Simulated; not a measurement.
# GdS2Rb, HSE06: a self-consistent calculation at fixed positions

Program: an electronic-structure code (development build), plane waves with its own PAW datasets. The cell is a known structure type with other elements put in, at an estimated volume. It was generated, and needn't be a real material.

## Input

Lengths are in Å, energies in eV and positions fractional. Keys for the starting density, mixing and convergence are left out.

```yaml
crystal:
  lattice:
    - [2.062861, 3.572976, 0.0]
    - [-2.062861, 3.572976, 0.0]
    - [-2.062861, 1.190989, 7.710114]
  atoms:
    - { symbol: Gd, position: [0.5, 0.0, 0.5], spin: 7.0 }
    - { symbol: S, position: [0.2315, 0.537, 0.6945] }
    - { symbol: S, position: [0.7685, 0.463, 0.3055] }
    - { symbol: Rb, position: [0.0, 0.0, 0.0] }
kpoints:
  mp_grid: { grid: [3, 3, 1], shift: [0, 0, 0] }
magnetization:
  spin_polarized: true
scf:
  occupations: { method: fermi_dirac, width: 0.0386 }
hamiltonian:
  pseudopotentials: { kind: paw }
  xc: hse06
basis:
  ecutwfc: 420
```

## Result

The hybrid ran on the mesh above. Its free energy and density were then corrected to a 5×5×3 mesh, by adding the change that a PBE run showed between the two meshes.

- Free energy: -14417.8559 eV per cell, -3604.4640 eV per atom (its zero depends on the PAW datasets)
- Valence electrons: 39
- k-points at the start of the run: 4
- Spin: collinear
- Total spin moment of the cell: about 7.0 μB

Electrons near each atom are the smooth valence density's integral over a sphere (radii in Å: Gd 1.40, S 1.32, Rb 1.40). The spheres may overlap, only waves up to 11 Å⁻¹ are summed, and the values aren't ionic charges. The spin moments are the program's own, from other spheres that don't overlap.

| Atom | Electrons | Spin moment, μB |
|---|---|---|
| Gd 1 | 15.55 | 6.99 |
| S 2 | 5.40 | -0.03 |
| S 3 | 5.40 | -0.03 |
| Rb 4 | 7.48 | 0.00 |

Long-wave Fourier components of the smooth valence density, as its integral over the cell times exp(-iG·r), in electrons:

| h k l | d, Å | Re | Im |
|---|---|---|---|
| 0 0 1 | 7.710 | -12.1 | 0.00 |
| 0 0 2 | 3.855 | 11.9 | 0.00 |
| 1 1 0 | 3.531 | -5.83 | 0.00 |
| 0 1 1 | 3.531 | -5.82 | 0.00 |
| 1 0 0 | 3.531 | -5.83 | 0.00 |
| 1 0 -1 | 3.414 | 9.85 | 0.00 |
| 1 1 1 | 3.414 | 9.85 | 0.00 |
| 0 1 0 | 3.414 | 9.84 | 0.00 |
| 1 0 1 | 3.040 | 19.7 | 0.00 |
| 1 1 -1 | 3.040 | 19.7 | 0.00 |
| 0 1 2 | 3.040 | 19.7 | 0.00 |
| 0 1 -1 | 2.828 | -3.34 | 0.00 |
| 1 0 -2 | 2.828 | -3.34 | 0.00 |
| 1 1 2 | 2.828 | -3.34 | 0.00 |

This state isn't known to be the ground state.
